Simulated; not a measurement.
# Ca, r2SCAN: a self-consistent calculation at fixed positions

Program: an electronic-structure code (development build), plane waves with its own PAW datasets. The system is an isolated atom, molecule or cluster in a periodic box.

## Input

Lengths are in Å, energies in eV and positions fractional. Keys for the starting density, mixing and convergence are left out.

```yaml
crystal:
  lattice:
    - [10.317282, 0.0, 0.0]
    - [0.0, 10.370804, 0.0]
    - [0.0, 0.0, 9.492387]
  atoms:
    - { symbol: Ca, position: [0.067815, 0.971673, 0.239323] }
kpoints:
  mp_grid: { grid: [1, 1, 1], shift: [0.0, 0.0, 0.0] }
magnetization:
  spin_polarized: false
scf:
  occupations: { method: fermi_dirac }
  lower_state_search: "off"
hamiltonian:
  pseudopotentials: { kind: paw }
  xc: r2scan
basis:
  ecutwfc: 500
```

## Result

- Free energy: -1819.6306 eV per cell, -1819.6306 eV per atom (its zero depends on the PAW datasets)
- Energy extrapolated to zero smearing: -1819.6305 eV per cell
- Valence electrons: 10
- k-points at the start of the run: 1
- Spin: not polarised

Electrons near each atom are the smooth valence density's integral over a sphere (radii in Å: Ca 1.40). The spheres may overlap, only waves up to 11 Å⁻¹ are summed, and the values aren't ionic charges.

| Atom | Electrons |
|---|---|
| Ca 1 | 8.18 |

Long-wave Fourier components of the smooth valence density, as its integral over the cell times exp(-iG·r), in electrons:

| h k l | d, Å | Re | Im |
|---|---|---|---|
| 0 1 0 | 10.371 | 9.05 | 1.63 |
| 1 0 0 | 10.317 | 8.36 | -3.80 |
| 0 0 1 | 9.492 | 0.61 | -9.02 |
| 1 1 0 | 7.314 | 8.28 | -2.10 |
| 1 -1 0 | 7.314 | 7.03 | -4.85 |
| 0 1 1 | 7.002 | 2.04 | -8.18 |
| 0 1 -1 | 7.002 | -0.93 | 8.38 |
| 1 0 1 | 6.986 | -2.96 | -7.89 |
| 1 0 -1 | 6.986 | 3.99 | 7.42 |
| 1 1 1 | 5.794 | -1.43 | -7.79 |
| 1 1 -1 | 5.794 | 2.45 | 7.53 |
| 1 -1 1 | 5.794 | -4.05 | -6.80 |
| 1 -1 -1 | 5.794 | 4.92 | 6.20 |
| 0 2 0 | 5.185 | 7.11 | 2.64 |

This state isn't known to be the ground state.
